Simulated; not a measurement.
# W2Cl8S2Se, r2SCAN: a self-consistent calculation at fixed positions

Program: an electronic-structure code (development build), plane waves with its own PAW datasets. The cell is a crystal's, with a point defect. It was generated, and needn't be a real material.

## Input

Lengths are in Å, energies in eV and positions fractional. Keys for the starting density, mixing and convergence are left out.

```yaml
crystal:
  lattice:
    - [8.582476, -0.074498, -0.024236]
    - [-2.339257, 5.960099, -0.058853]
    - [-1.79123, -0.209623, 6.960164]
  atoms:
    - { symbol: W, position: [0.786682, 0.136677, 0.250976] }
    - { symbol: W, position: [0.217518, 0.866114, 0.750379] }
    - { symbol: Cl, position: [0.527226, 0.074319, 0.27152] }
    - { symbol: Cl, position: [0.465992, 0.921339, 0.727964] }
    - { symbol: Cl, position: [0.081238, 0.125237, 0.348376] }
    - { symbol: Cl, position: [0.920824, 0.882452, 0.653325] }
    - { symbol: S, position: [0.70598, 0.311163, 0.966387] }
    - { symbol: S, position: [0.297823, 0.692183, 0.036321] }
    - { symbol: Cl, position: [0.714118, 0.455575, 0.451758] }
    - { symbol: Cl, position: [0.285271, 0.548469, 0.546371] }
    - { symbol: Cl, position: [0.898503, 0.743873, 0.160126] }
    - { symbol: Cl, position: [0.102085, 0.256054, 0.846251] }
    - { symbol: Se, position: [0.434753, 0.357436, 0.953115] }
kpoints:
  mp_grid: { grid: [3, 3, 3], shift: [0.5, 0.5, 0.5] }
magnetization:
  spin_polarized: false
scf:
  occupations: { method: fermi_dirac, width: 0.0614 }
  lower_state_search: "off"
hamiltonian:
  pseudopotentials: { kind: paw }
  xc: r2scan
basis:
  ecutwfc: 500
```

## Result

- Free energy: -36748.3748 eV per cell, -2826.7981 eV per atom (its zero depends on the PAW datasets)
- Energy extrapolated to zero smearing: -36748.3281 eV per cell
- Valence electrons: 112
- k-points at the start of the run: 14
- Spin: not polarised

Electrons near each atom are the smooth valence density's integral over a sphere (radii in Å: W 1.40, Cl 1.28, S 1.32, Se 1.40). The spheres may overlap, only waves up to 11 Å⁻¹ are summed, and the values aren't ionic charges.

| Atom | Electrons |
|---|---|
| W 1 | 12.19 |
| W 2 | 12.27 |
| Cl 3 | 6.32 |
| Cl 4 | 6.44 |
| Cl 5 | 6.16 |
| Cl 6 | 6.18 |
| S 7 | 5.19 |
| S 8 | 5.10 |
| Cl 9 | 6.10 |
| Cl 10 | 6.11 |
| Cl 11 | 6.07 |
| Cl 12 | 6.12 |
| Se 13 | 14.73 |

Long-wave Fourier components of the smooth valence density, as its integral over the cell times exp(-iG·r), in electrons:

| h k l | d, Å | Re | Im |
|---|---|---|---|
| 1 0 0 | 7.710 | -5.25 | -6.33 |
| 0 0 1 | 6.952 | 10.3 | 3.98 |
| 1 0 -1 | 5.955 | -40.5 | -1.46 |
| 0 1 0 | 5.934 | 9.40 | -11.0 |
| 1 -1 0 | 5.877 | -2.42 | -6.54 |
| 1 -1 -1 | 4.854 | -4.13 | -9.51 |
| 1 0 1 | 4.622 | 14.8 | -8.96 |
| 0 1 -1 | 4.614 | 6.44 | -7.87 |
| 0 1 1 | 4.420 | -19.5 | -11.8 |
| 1 -1 1 | 4.194 | 12.2 | -2.57 |
| 1 1 0 | 4.033 | 21.2 | 11.3 |
| 2 -1 0 | 3.979 | 13.4 | 1.72 |
| 2 0 0 | 3.855 | -6.25 | 9.95 |
| 2 -1 -1 | 3.854 | -6.61 | 4.30 |

This state isn't known to be the ground state.
